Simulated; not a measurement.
# Ga2F6, a composed functional: a self-consistent calculation at fixed positions

Program: an electronic-structure code (development build), plane waves with its own PAW datasets. The cell is strained, with displaced atoms. It was generated, and needn't be a real material.

## Input

Lengths are in Å, energies in eV and positions fractional. Keys for the starting density, mixing and convergence are left out.

```yaml
crystal:
  lattice:
    - [4.995061, -0.023135, 0.042448]
    - [-2.517566, 4.464663, -0.10756]
    - [-2.467537, 1.409806, 4.18336]
  atoms:
    - { symbol: Ga, position: [0.025441, 0.042476, 0.99216] }
    - { symbol: Ga, position: [0.452778, 0.484077, 0.496691] }
    - { symbol: F, position: [0.125348, 0.639614, 0.239377] }
    - { symbol: F, position: [0.408195, 0.238623, 0.296169] }
    - { symbol: F, position: [0.764, 0.831126, 0.253728] }
    - { symbol: F, position: [0.868736, 0.401829, 0.741075] }
    - { symbol: F, position: [0.677245, 0.793121, 0.725914] }
    - { symbol: F, position: [0.22282, 0.137083, 0.72529] }
kpoints:
  mp_grid: { grid: [5, 4, 4], shift: [0.0, 0.5, 0.0] }
magnetization:
  spin_polarized: false
scf:
  occupations: { method: cold, width: 0.0492 }
  lower_state_search: "off"
hamiltonian:
  pseudopotentials: { kind: paw }
  xc: { exchange: { rpw86: 0.66, slater: 0.34 }, correlation: lyp }
basis:
  ecutwfc: 420
```

## Result

- Free energy: -12369.2952 eV per cell, -1546.1619 eV per atom (its zero depends on the PAW datasets)
- Energy extrapolated to zero smearing: -12369.2952 eV per cell
- Valence electrons: 68
- k-points at the start of the run: 40
- Spin: not polarised

Electrons near each atom are the smooth valence density's integral over a sphere (radii in Å: Ga 1.40, F 0.96). The spheres may overlap, only waves up to 11 Å⁻¹ are summed, and the values aren't ionic charges.

| Atom | Electrons |
|---|---|
| Ga 1 | 13.08 |
| Ga 2 | 13.39 |
| F 3 | 6.75 |
| F 4 | 6.74 |
| F 5 | 6.72 |
| F 6 | 6.70 |
| F 7 | 6.74 |
| F 8 | 6.81 |

Long-wave Fourier components of the smooth valence density, as its integral over the cell times exp(-iG·r), in electrons:

| h k l | d, Å | Re | Im |
|---|---|---|---|
| 0 1 0 | 4.253 | -0.18 | -1.93 |
| 0 0 1 | 4.230 | -3.78 | 0.40 |
| 1 0 0 | 4.100 | 2.57 | -2.04 |
| 1 -1 -1 | 4.090 | 0.43 | -1.14 |
| 1 -1 0 | 3.659 | 25.2 | -0.65 |
| 1 0 -1 | 3.590 | 25.5 | -1.48 |
| 0 1 1 | 3.578 | 24.1 | 2.00 |
| 0 1 -1 | 2.633 | 9.98 | -1.20 |
| 1 -2 -1 | 2.560 | 6.99 | 1.05 |
| 1 0 1 | 2.556 | 13.0 | 4.07 |
| 1 1 0 | 2.541 | -0.25 | 1.80 |
| 1 -1 -2 | 2.527 | 9.50 | 3.34 |
| 2 -1 -1 | 2.497 | 0.61 | 2.23 |
| 1 -2 0 | 2.233 | 21.7 | 2.22 |

This state isn't known to be the ground state.
